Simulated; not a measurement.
# Pb4, r2SCAN: a self-consistent calculation at fixed positions

Program: an electronic-structure code (development build), plane waves with its own PAW datasets. The cell is a known structure type with other elements put in, at an estimated volume. It was generated, and needn't be a real material.

## Input

Lengths are in Å, energies in eV and positions fractional. Keys for the starting density, mixing and convergence are left out.

```yaml
crystal:
  lattice:
    - [1.788325, 3.097468, 0.0]
    - [-1.788325, 3.097468, 0.0]
    - [0.0, 0.0, 11.582416]
  atoms:
    - { symbol: Pb, position: [0.0, 0.0, 0.0] }
    - { symbol: Pb, position: [0.0, 0.0, 0.5] }
    - { symbol: Pb, position: [0.33333, 0.33334, 0.75] }
    - { symbol: Pb, position: [0.66666, 0.66667, 0.25] }
kpoints:
  mp_grid: { grid: [6, 6, 2], shift: [0.0, 0.0, 0.0] }
magnetization:
  spin_polarized: false
scf:
  occupations: { method: cold, width: 0.013 }
  lower_state_search: "off"
hamiltonian:
  pseudopotentials: { kind: paw }
  xc: r2scan
basis:
  ecutwfc: 500
```

## Result

- Free energy: -47683.2135 eV per cell, -11920.8034 eV per atom (its zero depends on the PAW datasets)
- Energy extrapolated to zero smearing: -47683.2133 eV per cell
- Valence electrons: 56
- k-points at the start of the run: 14
- Spin: not polarised

Electrons near each atom are the smooth valence density's integral over a sphere (radii in Å: Pb 1.40). The spheres may overlap, only waves up to 11 Å⁻¹ are summed, and the values aren't ionic charges.

| Atom | Electrons |
|---|---|
| Pb 1 | 11.95 |
| Pb 2 | 11.95 |
| Pb 3 | 11.94 |
| Pb 4 | 11.94 |

Long-wave Fourier components of the smooth valence density, as its integral over the cell times exp(-iG·r), in electrons:

| h k l | d, Å | Re | Im |
|---|---|---|---|
| 0 0 2 | 5.791 | 0.02 | 0.00 |
| 0 1 0 | 3.098 | 7.71 | 0.00 |
| 1 0 0 | 3.098 | 7.71 | 0.00 |
| 1 1 0 | 3.098 | 7.71 | 0.00 |
| 0 1 1 | 2.992 | 12.9 | 0.00 |
| 0 1 -1 | 2.992 | -12.9 | 0.00 |
| 1 0 1 | 2.992 | 12.9 | 0.00 |
| 1 0 -1 | 2.992 | -12.9 | 0.00 |
| 1 1 1 | 2.992 | -12.9 | 0.00 |
| 1 1 -1 | 2.992 | 12.9 | 0.00 |
| 0 0 4 | 2.896 | 28.7 | 0.00 |
| 1 1 2 | 2.731 | 20.1 | 0.00 |
| 1 1 -2 | 2.731 | 20.1 | 0.00 |
| 0 1 2 | 2.731 | 20.1 | 0.00 |

This state isn't known to be the ground state.
